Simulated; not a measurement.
# F6K2Ir, r2SCAN: a self-consistent calculation at fixed positions

Program: an electronic-structure code (development build), plane waves with its own PAW datasets. The cell is strained, with displaced atoms. It was generated, and needn't be a real material.

## Input

Lengths are in Å, energies in eV and positions fractional. Keys for the starting density, mixing and convergence are left out.

```yaml
crystal:
  lattice:
    - [5.757655, -0.050521, -0.096812]
    - [-2.922579, 5.150405, 0.039965]
    - [-0.077777, -0.00783, 4.714084]
  atoms:
    - { symbol: F, position: [0.189769, 0.855346, 0.227083] }
    - { symbol: F, position: [0.153482, 0.328985, 0.208817] }
    - { symbol: F, position: [0.666986, 0.837965, 0.224809] }
    - { symbol: F, position: [0.815037, 0.124946, 0.774435] }
    - { symbol: F, position: [0.311429, 0.141143, 0.794356] }
    - { symbol: F, position: [0.836476, 0.687286, 0.774637] }
    - { symbol: K, position: [0.343193, 0.679713, 0.729283] }
    - { symbol: K, position: [0.68111, 0.351797, 0.291157] }
    - { symbol: Ir, position: [0.015819, 0.007207, 0.000707] }
kpoints:
  mp_grid: { grid: [4, 4, 4], shift: [0.5, 0.5, 0.5] }
magnetization:
  spin_polarized: false
scf:
  occupations: { method: fermi_dirac }
  lower_state_search: "off"
hamiltonian:
  pseudopotentials: { kind: paw }
  xc: r2scan
basis:
  ecutwfc: 500
```

## Result

- Free energy: -19895.9252 eV per cell, -2210.6584 eV per atom (its zero depends on the PAW datasets)
- Energy extrapolated to zero smearing: -19895.7995 eV per cell
- Valence electrons: 77
- k-points at the start of the run: 32
- Spin: not polarised

Electrons near each atom are the smooth valence density's integral over a sphere (radii in Å: F 0.96, K 1.40, Ir 1.40). The spheres may overlap, only waves up to 11 Å⁻¹ are summed, and the values aren't ionic charges.

| Atom | Electrons |
|---|---|
| F 1 | 6.75 |
| F 2 | 6.75 |
| F 3 | 6.70 |
| F 4 | 6.76 |
| F 5 | 6.83 |
| F 6 | 6.74 |
| K 7 | 7.81 |
| K 8 | 7.80 |
| Ir 9 | 16.76 |

Long-wave Fourier components of the smooth valence density, as the integral over the cell of the density times exp(-iG·r), in electrons:

| h k l | d, Å | Re | Im |
|---|---|---|---|
| 0 1 0 | 5.125 | 16.9 | 1.52 |
| 1 -1 0 | 5.056 | 13.9 | 0.20 |
| 1 0 0 | 4.981 | 12.9 | -0.98 |
| 0 0 1 | 4.712 | 17.8 | -0.01 |
| 1 -1 -1 | 3.495 | 14.0 | -1.09 |
| 1 0 -1 | 3.477 | 13.2 | -2.76 |
| 0 1 -1 | 3.475 | 15.5 | -3.23 |
| 0 1 1 | 3.462 | 11.8 | 1.39 |
| 1 -1 1 | 3.401 | 13.2 | 1.42 |
| 1 0 1 | 3.372 | 12.0 | -2.99 |
| 1 -2 0 | 2.960 | 9.11 | 0.45 |
| 1 1 0 | 2.916 | 7.94 | -3.83 |
| 2 -1 0 | 2.877 | 8.24 | -0.51 |
| 0 2 0 | 2.562 | -6.44 | 0.10 |

This state isn't known to be the ground state.
